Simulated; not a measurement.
# O2K5FeS, a composed functional: a self-consistent calculation at fixed positions

Program: an electronic-structure code (development build), plane waves with its own PAW datasets. The cell is a known structure type with other elements put in, at an estimated volume. It was generated, and needn't be a real material.

## Input

Lengths are in Å, energies in eV and positions fractional. Keys for the starting density, mixing and convergence are left out.

```yaml
crystal:
  lattice:
    - [5.250227, 0.0, 0.0]
    - [0.0, 5.250227, 0.0]
    - [0.0, 0.0, 9.4526]
  atoms:
    - { symbol: O, position: [0.0, 0.0, 0.2198] }
    - { symbol: O, position: [0.0, 0.0, 0.7802] }
    - { symbol: K, position: [0.5, 0.0, 0.2622] }
    - { symbol: K, position: [0.0, 0.5, 0.2622] }
    - { symbol: K, position: [0.5, 0.0, 0.7378] }
    - { symbol: K, position: [0.0, 0.5, 0.7378] }
    - { symbol: Fe, position: [0.0, 0.0, 0.0] }
    - { symbol: K, position: [0.0, 0.0, 0.5] }
    - { symbol: S, position: [0.5, 0.5, 0.5] }
kpoints:
  mp_grid: { grid: [4, 4, 2], shift: [0.5, 0.5, 0.0] }
magnetization:
  spin_polarized: false
scf:
  occupations: { method: fermi_dirac }
  lower_state_search: "off"
hamiltonian:
  pseudopotentials: { kind: paw }
  xc: { exchange: r2scan, correlation: pbesol }
basis:
  ecutwfc: 500
```

## Result

- Free energy: -14269.2206 eV per cell, -1585.4690 eV per atom (its zero depends on the PAW datasets)
- Energy extrapolated to zero smearing: -14269.0396 eV per cell
- Valence electrons: 79
- k-points at the start of the run: 6
- Spin: not polarised

Electrons near each atom are the smooth valence density's integral over a sphere (radii in Å: O 0.95, K 1.40, Fe 1.40, S 1.32). The spheres may overlap, only waves up to 11 Å⁻¹ are summed, and the values aren't ionic charges.

| Atom | Electrons |
|---|---|
| O 1 | 5.59 |
| O 2 | 5.59 |
| K 3 | 7.86 |
| K 4 | 7.86 |
| K 5 | 7.86 |
| K 6 | 7.86 |
| Fe 7 | 15.20 |
| K 8 | 7.86 |
| S 9 | 5.23 |

Long-wave Fourier components of the smooth valence density, as its integral over the cell times exp(-iG·r), in electrons:

| h k l | d, Å | Re | Im |
|---|---|---|---|
| 0 0 1 | 9.453 | 1.07 | 0.00 |
| 0 1 0 | 5.250 | 27.8 | 0.00 |
| 1 0 0 | 5.250 | 27.8 | 0.00 |
| 0 0 2 | 4.726 | -12.1 | 0.00 |
| 0 1 1 | 4.590 | 13.7 | 0.00 |
| 0 1 -1 | 4.590 | 13.7 | 0.00 |
| 1 0 1 | 4.590 | 13.7 | 0.00 |
| 1 0 -1 | 4.590 | 13.7 | 0.00 |
| 1 1 0 | 3.712 | 8.75 | 0.00 |
| 1 -1 0 | 3.712 | 8.75 | 0.00 |
| 0 1 2 | 3.513 | 5.12 | 0.00 |
| 0 1 -2 | 3.513 | 5.12 | 0.00 |
| 1 0 2 | 3.513 | 5.12 | 0.00 |
| 1 0 -2 | 3.513 | 5.12 | 0.00 |

This state isn't known to be the ground state.
